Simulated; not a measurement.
# Li4Al4Cl8, a composed functional: a self-consistent calculation at fixed positions

Program: an electronic-structure code (development build), plane waves with its own PAW datasets. The cell is a known structure type with other elements put in, then strained and with its atoms displaced. It was generated, and needn't be a real material.

## Input

Lengths are in Å, energies in eV and positions fractional. Keys for the starting density, mixing and convergence are left out.

```yaml
crystal:
  lattice:
    - [6.386446, -0.049935, -0.042511]
    - [-0.049935, 6.305245, 0.123071]
    - [-0.051918, 0.150304, 7.811918]
  atoms:
    - { symbol: Li, position: [0.822464, 0.813067, 0.998036] }
    - { symbol: Li, position: [0.686168, 0.30176, 0.276306] }
    - { symbol: Li, position: [0.172691, 0.137807, 0.505459] }
    - { symbol: Li, position: [0.317876, 0.661103, 0.738099] }
    - { symbol: Al, position: [0.187135, 0.168171, 0.002498] }
    - { symbol: Al, position: [0.315313, 0.695488, 0.233559] }
    - { symbol: Al, position: [0.821645, 0.81735, 0.494842] }
    - { symbol: Al, position: [0.659177, 0.359761, 0.746627] }
    - { symbol: Cl, position: [0.357045, 0.285814, 0.78889] }
    - { symbol: Cl, position: [0.219444, 0.815559, 0.013393] }
    - { symbol: Cl, position: [0.666011, 0.727556, 0.274483] }
    - { symbol: Cl, position: [0.771738, 0.149307, 0.514517] }
    - { symbol: Cl, position: [0.821526, 0.202483, 0.996504] }
    - { symbol: Cl, position: [0.699701, 0.646543, 0.732151] }
    - { symbol: Cl, position: [0.178515, 0.791714, 0.453093] }
    - { symbol: Cl, position: [0.273835, 0.334662, 0.224619] }
kpoints:
  mp_grid: { grid: [3, 3, 3], shift: [0.5, 0.5, 0.0] }
magnetization:
  spin_polarized: false
scf:
  occupations: { method: fermi_dirac }
  lower_state_search: "off"
hamiltonian:
  pseudopotentials: { kind: paw }
  xc: { exchange: r2scan, correlation: pbe }
basis:
  ecutwfc: 500
```

## Result

- Free energy: -11650.6286 eV per cell, -728.1643 eV per atom (its zero depends on the PAW datasets)
- Energy extrapolated to zero smearing: -11650.5105 eV per cell
- Valence electrons: 80
- k-points at the start of the run: 14
- Spin: not polarised

Electrons near each atom are the smooth valence density's integral over a sphere (radii in Å: Li 1.40, Al 1.40, Cl 1.28). The spheres may overlap, only waves up to 11 Å⁻¹ are summed, and the values aren't ionic charges.

| Atom | Electrons |
|---|---|
| Li 1 | 2.64 |
| Li 2 | 2.81 |
| Li 3 | 2.67 |
| Li 4 | 2.69 |
| Al 5 | 2.77 |
| Al 6 | 3.17 |
| Al 7 | 2.85 |
| Al 8 | 3.47 |
| Cl 9 | 6.57 |
| Cl 10 | 6.54 |
| Cl 11 | 6.47 |
| Cl 12 | 6.44 |
| Cl 13 | 6.35 |
| Cl 14 | 6.63 |
| Cl 15 | 6.49 |
| Cl 16 | 6.43 |

Long-wave Fourier components of the smooth valence density, as its integral over the cell times exp(-iG·r), in electrons:

| h k l | d, Å | Re | Im |
|---|---|---|---|
| 0 0 1 | 7.807 | 0.63 | -1.61 |
| 1 0 0 | 6.386 | -2.21 | 0.23 |
| 0 1 0 | 6.301 | 0.76 | 0.89 |
| 0 1 1 | 4.998 | 1.42 | -5.16 |
| 1 0 -1 | 4.974 | 2.72 | -1.28 |
| 1 0 1 | 4.912 | -2.62 | -5.65 |
| 0 1 -1 | 4.813 | -3.70 | -0.49 |
| 1 -1 0 | 4.520 | 6.44 | -0.21 |
| 1 1 0 | 4.451 | 8.90 | 1.13 |
| 1 -1 -1 | 3.976 | -4.01 | -1.36 |
| 0 0 2 | 3.904 | 0.31 | 2.24 |
| 1 1 1 | 3.898 | -0.52 | -0.26 |
| 1 -1 1 | 3.851 | 4.51 | 2.37 |
| 1 1 -1 | 3.837 | -1.05 | -1.42 |

This state isn't known to be the ground state.
